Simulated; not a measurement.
# NbF6Li2Mn2Sn2Sr2, r2SCAN: a self-consistent calculation at fixed positions

Program: an electronic-structure code (development build), plane waves with its own PAW datasets. The cell is a stack of two films. It was generated, and needn't be a real material.

## Input

Lengths are in Å, energies in eV and positions fractional. Keys for the starting density, mixing and convergence are left out.

```yaml
crystal:
  lattice:
    - [4.64514, 0.003847, 0.000429]
    - [-0.00399, -4.826937, 0.001175]
    - [0.001163, -0.003072, 12.624372]
  atoms:
    - { symbol: Nb, position: [0.368182, 0.566583, 0.196895] }
    - { symbol: F, position: [0.636116, 0.396322, 0.28587] }
    - { symbol: F, position: [0.58833, 0.89326, 0.194562] }
    - { symbol: F, position: [0.653393, 0.313923, 0.060841] }
    - { symbol: F, position: [0.103155, 0.263466, 0.176141] }
    - { symbol: F, position: [0.053248, 0.670701, 0.078115] }
    - { symbol: F, position: [0.070306, 0.666095, 0.285752] }
    - { symbol: Li, position: [0.916046, 0.995808, 0.281851] }
    - { symbol: Li, position: [0.875042, 0.047556, 0.055967] }
    - { symbol: Mn, position: [0.648573, 0.987553, 0.653847] }
    - { symbol: Mn, position: [0.063886, 0.528971, 0.660385] }
    - { symbol: Sn, position: [0.100183, 0.020348, 0.48387] }
    - { symbol: Sn, position: [0.539627, 0.485626, 0.888629] }
    - { symbol: Sr, position: [0.047209, 0.962836, 0.818037] }
    - { symbol: Sr, position: [0.582829, 0.459802, 0.549419] }
kpoints:
  mp_grid: { grid: [4, 4, 2], shift: [0.5, 0.5, 0.5] }
magnetization:
  spin_polarized: false
scf:
  occupations: { method: fermi_dirac, width: 0.0299 }
  lower_state_search: "off"
hamiltonian:
  pseudopotentials: { kind: paw }
  xc: r2scan
basis:
  ecutwfc: 500
```

## Result

- Free energy: -36827.1939 eV per cell, -2455.1463 eV per atom (its zero depends on the PAW datasets)
- Energy extrapolated to zero smearing: -36827.1565 eV per cell
- Valence electrons: 139
- k-points at the start of the run: 16
- Spin: not polarised

Electrons near each atom are the smooth valence density's integral over a sphere (radii in Å: Nb 1.40, F 0.96, Li 1.40, Mn 1.40, Sn 1.40, Sr 1.40). The spheres may overlap, only waves up to 11 Å⁻¹ are summed, and the values aren't ionic charges.

| Atom | Electrons |
|---|---|
| Nb 1 | 12.09 |
| F 2 | 6.78 |
| F 3 | 6.81 |
| F 4 | 6.75 |
| F 5 | 6.80 |
| F 6 | 6.73 |
| F 7 | 6.84 |
| Li 8 | 3.62 |
| Li 9 | 3.82 |
| Mn 10 | 14.16 |
| Mn 11 | 14.13 |
| Sn 12 | 12.19 |
| Sn 13 | 12.07 |
| Sr 14 | 8.11 |
| Sr 15 | 8.26 |

Long-wave Fourier components of the smooth valence density, as its integral over the cell times exp(-iG·r), in electrons:

| h k l | d, Å | Re | Im |
|---|---|---|---|
| 0 0 1 | 12.624 | -3.31 | -4.12 |
| 0 0 2 | 6.312 | -16.9 | -30.8 |
| 0 1 0 | 4.827 | -13.5 | 2.99 |
| 1 0 0 | 4.645 | 4.01 | 3.57 |
| 0 1 1 | 4.509 | -13.2 | 6.36 |
| 0 1 -1 | 4.508 | -13.6 | -7.59 |
| 1 0 1 | 4.360 | -16.9 | 3.13 |
| 1 0 -1 | 4.359 | -1.50 | 1.31 |
| 0 0 3 | 4.208 | -6.65 | 20.0 |
| 0 1 2 | 3.835 | 7.36 | -7.76 |
| 0 1 -2 | 3.833 | 5.00 | -11.2 |
| 1 0 2 | 3.742 | 3.73 | -0.76 |
| 1 0 -2 | 3.741 | -3.20 | 5.12 |
| 1 -1 0 | 3.350 | 1.81 | 0.37 |

This state isn't known to be the ground state.
